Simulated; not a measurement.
# Cs2Co2Br6, a composed functional: a self-consistent calculation at fixed positions

Program: an electronic-structure code (development build), plane waves with its own PAW datasets. The cell is a known structure type with other elements put in, at an estimated volume. It was generated, and needn't be a real material.

## Input

Lengths are in Å, energies in eV and positions fractional. Keys for the starting density, mixing and convergence are left out.

```yaml
crystal:
  lattice:
    - [7.446583, 0.0, 0.0]
    - [-3.723291, 6.448932, 0.0]
    - [0.0, 0.0, 6.23836]
  atoms:
    - { symbol: Cs, position: [0.3333, 0.6667, 0.75] }
    - { symbol: Cs, position: [0.6666, 0.3333, 0.25] }
    - { symbol: Co, position: [0.0, 0.0, 0.0] }
    - { symbol: Co, position: [0.0, 0.0, 0.5] }
    - { symbol: Br, position: [0.15948, 0.31895, 0.25] }
    - { symbol: Br, position: [0.84053, 0.15948, 0.75] }
    - { symbol: Br, position: [0.68105, 0.84053, 0.25] }
    - { symbol: Br, position: [0.84052, 0.68105, 0.75] }
    - { symbol: Br, position: [0.15947, 0.84052, 0.25] }
    - { symbol: Br, position: [0.31895, 0.15947, 0.75] }
kpoints:
  mp_grid: { grid: [3, 3, 3], shift: [0.0, 0.0, 0.0] }
magnetization:
  spin_polarized: false
scf:
  occupations: { method: fermi_dirac, width: 0.0205 }
  lower_state_search: "off"
hamiltonian:
  pseudopotentials: { kind: paw }
  xc: { exchange: { b88: 0.75, slater: 0.25 }, correlation: vwn5 }
basis:
  ecutwfc: 420
```

## Result

- Free energy: -38473.1235 eV per cell, -3847.3123 eV per atom (its zero depends on the PAW datasets)
- Energy extrapolated to zero smearing: -38473.1087 eV per cell
- Valence electrons: 94
- k-points at the start of the run: 8
- Spin: not polarised

Electrons near each atom are the smooth valence density's integral over a sphere (radii in Å: Cs 1.40, Co 1.39, Br 1.40). The spheres may overlap, only waves up to 11 Å⁻¹ are summed, and the values aren't ionic charges.

| Atom | Electrons |
|---|---|
| Cs 1 | 6.68 |
| Cs 2 | 6.68 |
| Co 3 | 16.27 |
| Co 4 | 16.27 |
| Br 5 | 6.11 |
| Br 6 | 6.11 |
| Br 7 | 6.11 |
| Br 8 | 6.11 |
| Br 9 | 6.11 |
| Br 10 | 6.11 |

Long-wave Fourier components of the smooth valence density, as its integral over the cell times exp(-iG·r), in electrons:

| h k l | d, Å | Re | Im |
|---|---|---|---|
| 0 1 0 | 6.449 | 32.3 | 0.00 |
| 1 0 0 | 6.449 | 32.3 | 0.00 |
| 1 -1 0 | 6.449 | 32.3 | 0.00 |
| 0 1 1 | 4.484 | -1.75 | 0.00 |
| 0 1 -1 | 4.484 | 1.75 | 0.00 |
| 1 0 1 | 4.484 | 1.75 | 0.00 |
| 1 0 -1 | 4.484 | -1.75 | 0.00 |
| 1 -1 1 | 4.484 | -1.75 | 0.00 |
| 1 -1 -1 | 4.484 | 1.75 | 0.00 |
| 1 1 0 | 3.723 | 28.1 | 0.00 |
| 1 -2 0 | 3.723 | 28.1 | 0.00 |
| 2 -1 0 | 3.723 | 28.1 | 0.01 |
| 0 2 0 | 3.224 | 12.8 | 0.00 |
| 2 0 0 | 3.224 | 12.8 | 0.00 |

This state isn't known to be the ground state.
